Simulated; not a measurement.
# Eu4Zn4As6, PBE: a self-consistent calculation at fixed positions

Program: an electronic-structure code (development build), plane waves with its own PAW datasets. The cell matches entry 4328429 of the Crystallography Open Database, at 0.983 times its volume per atom.

## Input

Lengths are in Å, energies in eV and positions fractional. Keys for the starting density, mixing and convergence are left out.

```yaml
crystal:
  lattice:
    - [0.0, 4.23122, 0.0]
    - [7.9712, -2.11561, 0.0]
    - [-0.945387, 2.11561, -9.486186]
  atoms:
    - { symbol: Eu, position: [0.26674, 0.86919, 0.33571] }
    - { symbol: Eu, position: [0.73326, 0.13081, 0.66429] }
    - { symbol: Eu, position: [0.39395, 0.73768, 0.94978] }
    - { symbol: Eu, position: [0.60605, 0.26232, 0.05022] }
    - { symbol: Zn, position: [0.04012, 0.76594, 0.6857] }
    - { symbol: Zn, position: [0.95988, 0.23406, 0.3143] }
    - { symbol: Zn, position: [0.41019, 0.47324, 0.65286] }
    - { symbol: Zn, position: [0.58981, 0.52676, 0.34714] }
    - { symbol: As, position: [0.07743, 0.02999, 0.87513] }
    - { symbol: As, position: [0.92257, 0.97001, 0.12487] }
    - { symbol: As, position: [0.15341, 0.50649, 0.19967] }
    - { symbol: As, position: [0.84659, 0.49351, 0.80033] }
    - { symbol: As, position: [0.38709, 0.2341, 0.45992] }
    - { symbol: As, position: [0.61291, 0.7659, 0.54008] }
kpoints:
  mp_grid: { grid: [5, 3, 2], shift: [0.5, 0.0, 0.0] }
magnetization:
  spin_polarized: false
scf:
  occupations: { method: fermi_dirac }
  lower_state_search: "off"
hamiltonian:
  pseudopotentials: { kind: paw }
  xc: pbe
basis:
  ecutwfc: 420
```

## Result

- Free energy: -77463.7220 eV per cell, -5533.1230 eV per atom (its zero depends on the PAW datasets)
- Energy extrapolated to zero smearing: -77461.9760 eV per cell
- Valence electrons: 206
- k-points at the start of the run: 16
- Spin: not polarised

Electrons near each atom are the smooth valence density's integral over a sphere (radii in Å: Eu 1.40, Zn 1.40, As 1.40). The spheres may overlap, only waves up to 11 Å⁻¹ are summed, and the values aren't ionic charges.

| Atom | Electrons |
|---|---|
| Eu 1 | 14.76 |
| Eu 2 | 14.76 |
| Eu 3 | 14.74 |
| Eu 4 | 14.74 |
| Zn 5 | 11.33 |
| Zn 6 | 11.33 |
| Zn 7 | 11.30 |
| Zn 8 | 11.30 |
| As 9 | 14.15 |
| As 10 | 14.15 |
| As 11 | 14.21 |
| As 12 | 14.21 |
| As 13 | 14.24 |
| As 14 | 14.24 |

Long-wave Fourier components of the smooth valence density, as its integral over the cell times exp(-iG·r), in electrons:

| h k l | d, Å | Re | Im |
|---|---|---|---|
| 0 0 1 | 9.486 | -6.89 | 0.00 |
| 0 1 0 | 7.932 | 0.90 | 0.00 |
| 0 1 -1 | 6.406 | 16.6 | 0.00 |
| 0 1 1 | 5.808 | -2.66 | 0.00 |
| 0 0 2 | 4.743 | -10.6 | 0.00 |
| 0 1 -2 | 4.261 | 20.1 | 0.00 |
| 1 0 0 | 4.018 | -2.43 | 0.00 |
| 1 -1 1 | 4.018 | -2.43 | 0.00 |
| 1 0 1 | 3.976 | 4.33 | 0.00 |
| 1 -1 0 | 3.976 | 4.33 | 0.00 |
| 0 2 0 | 3.966 | -3.46 | 0.00 |
| 0 1 2 | 3.904 | 14.9 | 0.00 |
| 0 2 -1 | 3.795 | 5.12 | 0.00 |
| 0 2 1 | 3.536 | 34.5 | 0.00 |

This state isn't known to be the ground state.
